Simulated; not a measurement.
# Rb4Cu4O4, PBE +U: a self-consistent calculation at fixed positions

Program: an electronic-structure code (development build), plane waves with its own PAW datasets. The cell matches entry 1527532 of the Crystallography Open Database, at 1.018 times its volume per atom.

## Input

Lengths are in Å, energies in eV and positions fractional. Keys for the starting density, mixing and convergence are left out.

```yaml
crystal:
  lattice:
    - [-4.80933854, 4.80933854, 2.92283022]
    - [4.80933854, -4.80933854, 2.92283022]
    - [4.80933854, 4.80933854, -2.92283022]
  atoms:
    - { symbol: Rb, position: [0.25, 0.43, 0.18] }
    - { symbol: Rb, position: [0.57, 0.75, 0.82] }
    - { symbol: Rb, position: [0.25, 0.07, 0.82] }
    - { symbol: Rb, position: [0.93, 0.75, 0.18] }
    - { symbol: Cu, position: [0.897, 0.1, 0.497] }
    - { symbol: Cu, position: [0.9, 0.397, 0.797] }
    - { symbol: Cu, position: [0.603, 0.4, 0.503] }
    - { symbol: Cu, position: [0.6, 0.103, 0.203] }
    - { symbol: O, position: [0.75, 0.93, 0.18] }
    - { symbol: O, position: [0.07, 0.25, 0.82] }
    - { symbol: O, position: [0.75, 0.57, 0.82] }
    - { symbol: O, position: [0.43, 0.25, 0.18] }
kpoints:
  mp_grid: { grid: [4, 4, 3], shift: [0.5, 0.5, 0.0] }
magnetization:
  spin_polarized: true
scf:
  occupations: { method: gaussian, width: 0.0819 }
hamiltonian:
  pseudopotentials: { kind: paw }
  xc: pbe
  hubbard:
    projectors: all-electron-ortho-atomic
    sites: [{ species: Cu, l: d, u_eff: 2.96 }]
basis:
  ecutwfc: 420
```

## Result

- Free energy: -41834.7415 eV per cell, -3486.2285 eV per atom (its zero depends on the PAW datasets)
- Energy extrapolated to zero smearing: -41834.7415 eV per cell
- Valence electrons: 136
- k-points at the start of the run: 24
- Spin: collinear, with every site's spin moment under 0.01 μB

Electrons near each atom are the smooth valence density's integral over a sphere (radii in Å: Rb 1.40, Cu 1.40, O 0.95). The spheres may overlap, only waves up to 11 Å⁻¹ are summed, and the values aren't ionic charges.

| Atom | Electrons |
|---|---|
| Rb 1 | 7.56 |
| Rb 2 | 7.56 |
| Rb 3 | 7.56 |
| Rb 4 | 7.56 |
| Cu 5 | 18.17 |
| Cu 6 | 18.17 |
| Cu 7 | 18.17 |
| Cu 8 | 18.17 |
| O 9 | 5.51 |
| O 10 | 5.51 |
| O 11 | 5.51 |
| O 12 | 5.51 |

Long-wave Fourier components of the smooth valence density, as the integral over the cell of the density times exp(-iG·r), in electrons:

| h k l | d, Å | Re | Im |
|---|---|---|---|
| 0 0 1 | 6.801 | -2.55 | 0.00 |
| 1 -1 0 | 6.801 | -2.55 | 0.00 |
| 0 1 0 | 4.995 | 0.00 | -39.6 |
| 0 1 -1 | 4.995 | 0.00 | 39.6 |
| 1 0 0 | 4.995 | 0.00 | 39.6 |
| 1 0 -1 | 4.995 | 0.00 | -39.6 |
| 1 -1 -1 | 4.809 | -11.0 | 0.00 |
| 1 -1 1 | 4.809 | -11.0 | 0.00 |
| 0 1 1 | 3.465 | 0.00 | -11.2 |
| 1 0 1 | 3.465 | 0.00 | 9.95 |
| 1 0 -2 | 3.465 | 0.00 | -11.2 |
| 1 -2 0 | 3.465 | 0.00 | 9.95 |
| 1 -2 1 | 3.465 | 0.00 | -11.2 |
| 2 -1 0 | 3.465 | 0.00 | 11.2 |

This state isn't known to be the ground state.
